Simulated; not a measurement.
# Cl6CrCu, revPBE: a self-consistent calculation at fixed positions

Program: an electronic-structure code (development build), plane waves with its own PAW datasets. The cell is a known structure type with other elements put in, at an estimated volume. It was generated, and needn't be a real material.

## Input

Lengths are in Å, energies in eV and positions fractional. Keys for the starting density, mixing and convergence are left out.

```yaml
crystal:
  lattice:
    - [3.40087924, 5.89048938, 0.0]
    - [-3.40087924, 5.89048938, 0.0]
    - [0.0, -3.92699325, 5.94561756]
  atoms:
    - { symbol: Cl, position: [0.3557, 0.1713, 0.2649] }
    - { symbol: Cl, position: [0.7379, 0.3557, 0.2649] }
    - { symbol: Cl, position: [0.1713, 0.7379, 0.2649] }
    - { symbol: Cl, position: [0.6443, 0.8287, 0.7351] }
    - { symbol: Cl, position: [0.2621, 0.6443, 0.7351] }
    - { symbol: Cl, position: [0.8287, 0.2621, 0.7351] }
    - { symbol: Cr, position: [0.0, 0.0, 0.0] }
    - { symbol: Cu, position: [0.5, 0.5, 0.5] }
kpoints:
  mp_grid: { grid: [3, 3, 3], shift: [0.0, 0.0, 0.0] }
magnetization:
  spin_polarized: false
scf:
  occupations: { method: fermi_dirac }
  lower_state_search: "off"
hamiltonian:
  pseudopotentials: { kind: paw }
  xc: revpbe
basis:
  ecutwfc: 420
```

## Result

- Free energy: -16504.6992 eV per cell, -2063.0874 eV per atom (its zero depends on the PAW datasets)
- Energy extrapolated to zero smearing: -16504.4887 eV per cell
- Valence electrons: 75
- k-points at the start of the run: 6
- Spin: not polarised

Electrons near each atom are the smooth valence density's integral over a sphere (radii in Å: Cl 1.28, Cr 1.40, Cu 1.40). The spheres may overlap, only waves up to 11 Å⁻¹ are summed, and the values aren't ionic charges.

| Atom | Electrons |
|---|---|
| Cl 1 | 6.10 |
| Cl 2 | 6.10 |
| Cl 3 | 6.10 |
| Cl 4 | 6.10 |
| Cl 5 | 6.10 |
| Cl 6 | 6.10 |
| Cr 7 | 12.49 |
| Cu 8 | 18.34 |

Long-wave Fourier components of the smooth valence density, as its integral over the cell times exp(-iG·r), in electrons:

| h k l | d, Å | Re | Im |
|---|---|---|---|
| 0 0 1 | 5.946 | -8.56 | 0.00 |
| 1 0 0 | 5.593 | -7.78 | 0.00 |
| 0 1 0 | 5.593 | -7.78 | 0.00 |
| 1 1 -1 | 5.593 | -7.78 | 0.00 |
| 1 0 -1 | 4.915 | 35.5 | 0.00 |
| 0 1 -1 | 4.915 | 35.5 | 0.00 |
| 1 1 0 | 4.915 | 35.5 | 0.00 |
| 1 0 1 | 3.555 | 19.8 | 0.00 |
| 0 1 1 | 3.555 | 19.8 | 0.00 |
| 1 1 -2 | 3.555 | 19.8 | 0.00 |
| 1 -1 0 | 3.401 | 14.8 | 0.00 |
| 2 1 -1 | 3.401 | 14.8 | 0.00 |
| 1 2 -1 | 3.401 | 14.8 | 0.00 |
| 0 1 -2 | 3.051 | -4.63 | 0.00 |

This state isn't known to be the ground state.
